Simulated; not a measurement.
# Cr2Se2, r2SCAN: a self-consistent calculation at fixed positions

Program: an electronic-structure code (development build), plane waves with its own PAW datasets. The cell is a known structure type with other elements put in, at an estimated volume. It was generated, and needn't be a real material.

## Input

Lengths are in Å, energies in eV and positions fractional. Keys for the starting density, mixing and convergence are left out.

```yaml
crystal:
  lattice:
    - [2.68600794, 2.68600794, 0.0]
    - [-2.68600794, 2.68600794, 0.0]
    - [0.0, 0.0, 5.37201587]
  atoms:
    - { symbol: Cr, position: [0.0, 0.0, 0.0], spin: 4.0 }
    - { symbol: Cr, position: [0.5, 0.5, 0.5], spin: -4.0 }
    - { symbol: Se, position: [0.0, 0.0, 0.5] }
    - { symbol: Se, position: [0.5, 0.5, 0.0] }
kpoints:
  mp_grid: { grid: [5, 5, 4], shift: [0.0, 0.0, 0.5] }
magnetization:
  spin_polarized: true
scf:
  occupations: { method: fermi_dirac }
hamiltonian:
  pseudopotentials: { kind: paw }
  xc: r2scan
basis:
  ecutwfc: 500
```

## Result

- Free energy: -17724.4267 eV per cell, -4431.1067 eV per atom (its zero depends on the PAW datasets)
- Energy extrapolated to zero smearing: -17724.3880 eV per cell
- Valence electrons: 60
- k-points at the start of the run: 12
- Spin: collinear
- Total spin moment of the cell: about 0.0 μB

Electrons near each atom are the smooth valence density's integral over a sphere (radii in Å: Cr 1.40, Se 1.40). The spheres may overlap, only waves up to 11 Å⁻¹ are summed, and the values aren't ionic charges. The spin moments are the program's own, from other spheres that don't overlap.

| Atom | Electrons | Spin moment, μB |
|---|---|---|
| Cr 1 | 13.00 | 3.65 |
| Cr 2 | 13.00 | -3.65 |
| Se 3 | 15.23 | 0.04 |
| Se 4 | 15.23 | -0.04 |

Long-wave Fourier components of the smooth valence density, as the integral over the cell of the density times exp(-iG·r), in electrons:

| h k l | d, Å | Re | Im |
|---|---|---|---|
| 0 1 1 | 3.102 | -3.17 | 0.00 |
| 0 1 -1 | 3.102 | -3.17 | 0.00 |
| 1 0 1 | 3.102 | -3.17 | 0.00 |
| 1 0 -1 | 3.102 | -3.17 | 0.00 |
| 1 1 0 | 2.686 | 37.6 | 0.00 |
| 1 -1 0 | 2.686 | 37.6 | 0.00 |
| 0 0 2 | 2.686 | 37.5 | 0.00 |
| 0 2 0 | 1.899 | 27.4 | 0.00 |
| 2 0 0 | 1.899 | 27.4 | 0.00 |
| 1 1 2 | 1.899 | 27.4 | 0.00 |
| 1 1 -2 | 1.899 | 27.4 | 0.00 |
| 1 -1 2 | 1.899 | 27.4 | 0.00 |
| 1 -1 -2 | 1.899 | 27.4 | 0.00 |
| 1 2 1 | 1.620 | -1.90 | 0.00 |

This state isn't known to be the ground state.
